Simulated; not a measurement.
# NiF6Pt, a composed functional: a self-consistent calculation at fixed positions

Program: an electronic-structure code (development build), plane waves with its own PAW datasets. The cell is disordered. It was generated, and needn't be a real material.

## Input

Lengths are in Å, energies in eV and positions fractional. Keys for the starting density, mixing and convergence are left out.

```yaml
crystal:
  lattice:
    - [3.322631, 0.716456, 0.546809]
    - [-0.363913, 5.494512, -0.202195]
    - [-1.015642, 0.047793, 5.235549]
  atoms:
    - { symbol: Ni, position: [0.99768, 0.199697, 0.610619] }
    - { symbol: F, position: [0.466208, 0.687527, 0.039242] }
    - { symbol: F, position: [0.982079, 0.485998, 0.041068] }
    - { symbol: F, position: [0.344897, 0.580251, 0.536154] }
    - { symbol: F, position: [0.851885, 0.641591, 0.717177] }
    - { symbol: F, position: [0.995102, 0.763045, 0.284755] }
    - { symbol: F, position: [0.560103, 0.88908, 0.502065] }
    - { symbol: Pt, position: [0.559736, 0.140877, 0.100862] }
kpoints:
  mp_grid: { grid: [5, 4, 4], shift: [0.5, 0.0, 0.0] }
magnetization:
  spin_polarized: false
scf:
  occupations: { method: cold, width: 0.069 }
  lower_state_search: "off"
hamiltonian:
  pseudopotentials: { kind: paw }
  xc:
    exchange: { pbe: { weight: 1.0, kappa: 1.189, mu: 0.244 } }
    correlation: { pbe: { weight: 1.0, beta: 0.0334 } }
basis:
  ecutwfc: 420
```

## Result

- Free energy: -23328.9672 eV per cell, -2916.1209 eV per atom (its zero depends on the PAW datasets)
- Energy extrapolated to zero smearing: -23328.9684 eV per cell
- Valence electrons: 78
- k-points at the start of the run: 42
- Spin: not polarised

Electrons near each atom are the smooth valence density's integral over a sphere (radii in Å: Ni 1.38, F 0.96, Pt 1.40). The spheres may overlap, only waves up to 11 Å⁻¹ are summed, and the values aren't ionic charges.

| Atom | Electrons |
|---|---|
| Ni 1 | 16.65 |
| F 2 | 6.46 |
| F 3 | 6.48 |
| F 4 | 6.47 |
| F 5 | 6.45 |
| F 6 | 6.46 |
| F 7 | 6.50 |
| Pt 8 | 16.32 |

Long-wave Fourier components of the smooth valence density, as its integral over the cell times exp(-iG·r), in electrons:

| h k l | d, Å | Re | Im |
|---|---|---|---|
| 0 1 0 | 5.457 | 1.41 | -2.83 |
| 0 0 1 | 5.331 | -3.20 | -0.24 |
| 0 1 -1 | 3.835 | -8.55 | 3.78 |
| 0 1 1 | 3.793 | 1.15 | -6.22 |
| 1 0 0 | 3.409 | 3.73 | 6.08 |
| 1 1 0 | 3.088 | -6.57 | -2.01 |
| 1 0 -1 | 2.904 | -10.9 | -7.53 |
| 1 0 1 | 2.841 | -12.7 | 15.0 |
| 0 2 0 | 2.729 | -13.4 | -23.4 |
| 1 -1 0 | 2.727 | -9.09 | 12.0 |
| 1 1 -1 | 2.706 | -22.8 | 9.30 |
| 0 0 2 | 2.666 | 14.2 | -28.6 |
| 1 1 1 | 2.640 | 10.2 | 10.6 |
| 1 -1 -1 | 2.442 | -1.04 | -23.0 |

This state isn't known to be the ground state.
